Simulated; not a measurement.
# SbF6K, a composed functional: a self-consistent calculation at fixed positions

Program: an electronic-structure code (development build), plane waves with its own PAW datasets. The cell is a known structure type with other elements put in, at an estimated volume. It was generated, and needn't be a real material.

## Input

Lengths are in Å, energies in eV and positions fractional. Keys for the starting density, mixing and convergence are left out.

```yaml
crystal:
  lattice:
    - [5.124625, 0.0, 0.0]
    - [-0.640511, 5.084437, 0.0]
    - [-0.640511, -0.726257, 5.032308]
  atoms:
    - { symbol: Sb, position: [0.0, 0.0, 0.0] }
    - { symbol: F, position: [0.717, 0.789, 0.103] }
    - { symbol: F, position: [0.103, 0.717, 0.789] }
    - { symbol: F, position: [0.789, 0.103, 0.717] }
    - { symbol: F, position: [0.283, 0.211, 0.897] }
    - { symbol: F, position: [0.897, 0.283, 0.211] }
    - { symbol: F, position: [0.211, 0.897, 0.283] }
    - { symbol: K, position: [0.5, 0.5, 0.5] }
kpoints:
  mp_grid: { grid: [4, 4, 4], shift: [0.5, 0.5, 0.5] }
magnetization:
  spin_polarized: false
scf:
  occupations: { method: fermi_dirac }
  lower_state_search: "off"
hamiltonian:
  pseudopotentials: { kind: paw }
  xc: { exchange: r2scan, correlation: pbe }
basis:
  ecutwfc: 500
```

## Result

- Free energy: -12904.7998 eV per cell, -1613.1000 eV per atom (its zero depends on the PAW datasets)
- Energy extrapolated to zero smearing: -12904.7998 eV per cell
- Valence electrons: 66
- k-points at the start of the run: 12
- Spin: not polarised

Electrons near each atom are the smooth valence density's integral over a sphere (radii in Å: Sb 1.40, F 0.96, K 1.40). The spheres may overlap, only waves up to 11 Å⁻¹ are summed, and the values aren't ionic charges.

| Atom | Electrons |
|---|---|
| Sb 1 | 14.60 |
| F 2 | 6.81 |
| F 3 | 6.81 |
| F 4 | 6.81 |
| F 5 | 6.81 |
| F 6 | 6.81 |
| F 7 | 6.81 |
| K 8 | 7.77 |

Long-wave Fourier components of the smooth valence density, as the integral over the cell of the density times exp(-iG·r), in electrons:

| h k l | d, Å | Re | Im |
|---|---|---|---|
| 0 1 0 | 5.032 | 15.5 | 0.00 |
| 1 0 0 | 5.032 | 15.5 | 0.00 |
| 0 0 1 | 5.032 | 15.5 | 0.00 |
| 0 1 -1 | 3.843 | 13.1 | 0.00 |
| 1 -1 0 | 3.843 | 13.1 | 0.00 |
| 1 0 -1 | 3.843 | 13.1 | 0.00 |
| 1 1 0 | 3.329 | 17.2 | 0.00 |
| 0 1 1 | 3.329 | 17.2 | 0.00 |
| 1 0 1 | 3.329 | 17.2 | 0.00 |
| 1 1 -1 | 3.054 | 10.4 | 0.00 |
| 1 -1 1 | 3.054 | 10.4 | 0.00 |
| 1 -1 -1 | 3.054 | 10.4 | 0.00 |
| 1 1 1 | 2.562 | -19.9 | 0.00 |
| 0 2 0 | 2.516 | -3.29 | 0.00 |

This state isn't known to be the ground state.
